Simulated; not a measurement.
# Fe2Cu3Br2O4, PBE: a self-consistent calculation at fixed positions

Program: an electronic-structure code (development build), plane waves with its own PAW datasets. The cell is a known structure type with other elements put in, at an estimated volume. It was generated, and needn't be a real material.

## Input

Lengths are in Å, energies in eV and positions fractional. Keys for the starting density, mixing and convergence are left out.

```yaml
crystal:
  lattice:
    - [0.0, 5.013932, 0.0]
    - [5.013932, 0.0, 0.0]
    - [2.506966, 2.506966, -6.588253]
  atoms:
    - { symbol: Fe, position: [0.365, 0.365, 0.27] }
    - { symbol: Fe, position: [0.635, 0.635, 0.73] }
    - { symbol: Cu, position: [0.5, 0.0, 0.0] }
    - { symbol: Cu, position: [0.0, 0.5, 0.0] }
    - { symbol: Cu, position: [0.0, 0.0, 0.0] }
    - { symbol: Br, position: [0.75, 0.25, 0.5] }
    - { symbol: Br, position: [0.25, 0.75, 0.5] }
    - { symbol: O, position: [0.25, 0.25, 0.0] }
    - { symbol: O, position: [0.25, 0.75, 0.0] }
    - { symbol: O, position: [0.75, 0.75, 0.0] }
    - { symbol: O, position: [0.75, 0.25, 0.0] }
kpoints:
  mp_grid: { grid: [4, 4, 3], shift: [0.0, 0.0, 0.5] }
magnetization:
  spin_polarized: false
scf:
  occupations: { method: methfessel_paxton, width: 0.0293 }
  lower_state_search: "off"
hamiltonian:
  pseudopotentials: { kind: paw }
  xc: pbe
basis:
  ecutwfc: 420
```

## Result

- Free energy: -36658.8072 eV per cell, -3332.6188 eV per atom (its zero depends on the PAW datasets)
- Energy extrapolated to zero smearing: -36658.8064 eV per cell
- Valence electrons: 127
- k-points at the start of the run: 17
- Spin: not polarised

Electrons near each atom are the smooth valence density's integral over a sphere (radii in Å: Fe 1.40, Cu 1.40, Br 1.40, O 0.95). The spheres may overlap, only waves up to 11 Å⁻¹ are summed, and the values aren't ionic charges.

| Atom | Electrons |
|---|---|
| Fe 1 | 14.86 |
| Fe 2 | 14.86 |
| Cu 3 | 20.53 |
| Cu 4 | 20.53 |
| Cu 5 | 20.64 |
| Br 6 | 5.98 |
| Br 7 | 5.98 |
| O 8 | 5.81 |
| O 9 | 5.81 |
| O 10 | 5.81 |
| O 11 | 5.81 |

Long-wave Fourier components of the smooth valence density, as its integral over the cell times exp(-iG·r), in electrons:

| h k l | d, Å | Re | Im |
|---|---|---|---|
| 0 0 1 | 6.588 | 60.5 | 0.00 |
| 0 1 0 | 4.686 | -1.33 | 0.00 |
| 0 1 1 | 4.686 | -1.33 | 0.00 |
| 1 0 0 | 4.686 | -1.33 | 0.00 |
| 1 0 1 | 4.686 | -1.33 | 0.00 |
| 1 1 1 | 3.545 | 1.87 | 0.00 |
| 1 -1 0 | 3.545 | 1.87 | 0.00 |
| 0 1 2 | 3.304 | 34.8 | 0.00 |
| 0 1 -1 | 3.304 | 34.8 | 0.00 |
| 1 0 2 | 3.304 | 34.8 | 0.00 |
| 1 0 -1 | 3.304 | 34.8 | 0.00 |
| 0 0 2 | 3.294 | 47.2 | 0.00 |
| 1 1 0 | 3.122 | -11.6 | 0.00 |
| 1 1 2 | 3.122 | -11.6 | 0.00 |

This state isn't known to be the ground state.
